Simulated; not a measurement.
# Yb2Cs2Se6Zn2, PBE: a self-consistent calculation at fixed positions

Program: an electronic-structure code (development build), plane waves with its own PAW datasets. The cell is strained, with displaced atoms. It was generated, and needn't be a real material.

## Input

Lengths are in Å, energies in eV and positions fractional. Keys for the starting density, mixing and convergence are left out.

```yaml
crystal:
  lattice:
    - [4.127487, -0.05185, -0.03203]
    - [2.163922, -8.004148, 0.056457]
    - [0.084728, 0.099224, -10.953187]
  atoms:
    - { symbol: Yb, position: [0.022252, 0.992821, 0.025769] }
    - { symbol: Yb, position: [0.927775, 0.0308, 0.46227] }
    - { symbol: Cs, position: [0.633234, 0.501209, 0.761423] }
    - { symbol: Cs, position: [0.313356, 0.498221, 0.254559] }
    - { symbol: Se, position: [0.418604, 0.253463, 0.93018] }
    - { symbol: Se, position: [0.563269, 0.773005, 0.427913] }
    - { symbol: Se, position: [0.69156, 0.765979, 0.039084] }
    - { symbol: Se, position: [0.386927, 0.281518, 0.543257] }
    - { symbol: Se, position: [0.033679, 0.911564, 0.763928] }
    - { symbol: Se, position: [0.957764, 0.131712, 0.256617] }
    - { symbol: Zn, position: [0.528407, 0.057709, 0.726412] }
    - { symbol: Zn, position: [0.599611, 0.871991, 0.208213] }
kpoints:
  mp_grid: { grid: [5, 3, 2], shift: [0.0, 0.5, 0.0] }
magnetization:
  spin_polarized: false
scf:
  occupations: { method: fermi_dirac }
  lower_state_search: "off"
hamiltonian:
  pseudopotentials: { kind: paw }
  xc: pbe
basis:
  ecutwfc: 420
```

## Result

- Free energy: -78395.5043 eV per cell, -6532.9587 eV per atom (its zero depends on the PAW datasets)
- Energy extrapolated to zero smearing: -78395.2768 eV per cell
- Valence electrons: 186
- k-points at the start of the run: 16
- Spin: not polarised

Electrons near each atom are the smooth valence density's integral over a sphere (radii in Å: Yb 1.40, Cs 1.40, Se 1.40, Zn 1.40). The spheres may overlap, only waves up to 11 Å⁻¹ are summed, and the values aren't ionic charges.

| Atom | Electrons |
|---|---|
| Yb 1 | 22.05 |
| Yb 2 | 22.09 |
| Cs 3 | 6.72 |
| Cs 4 | 6.71 |
| Se 5 | 14.95 |
| Se 6 | 15.01 |
| Se 7 | 15.42 |
| Se 8 | 14.97 |
| Se 9 | 15.17 |
| Se 10 | 15.18 |
| Zn 11 | 11.35 |
| Zn 12 | 11.63 |

Long-wave Fourier components of the smooth valence density, as its integral over the cell times exp(-iG·r), in electrons:

| h k l | d, Å | Re | Im |
|---|---|---|---|
| 0 0 1 | 10.951 | 2.86 | -8.72 |
| 0 1 0 | 7.975 | 71.0 | -2.40 |
| 0 1 -1 | 6.504 | -8.42 | 15.8 |
| 0 1 1 | 6.391 | 15.5 | 4.90 |
| 0 0 2 | 5.475 | 21.2 | 7.49 |
| 0 1 -2 | 4.553 | 7.75 | -2.49 |
| 0 1 2 | 4.476 | 14.6 | -2.26 |
| 1 1 0 | 4.019 | 16.0 | 12.8 |
| 0 2 0 | 3.988 | 7.56 | 8.16 |
| 1 0 0 | 3.970 | 1.14 | 15.1 |
| 1 1 1 | 3.787 | -27.0 | -3.44 |
| 0 2 -1 | 3.769 | 8.80 | 1.73 |
| 1 1 -1 | 3.760 | 17.1 | 0.92 |
| 1 0 1 | 3.756 | 20.4 | -10.7 |

This state isn't known to be the ground state.
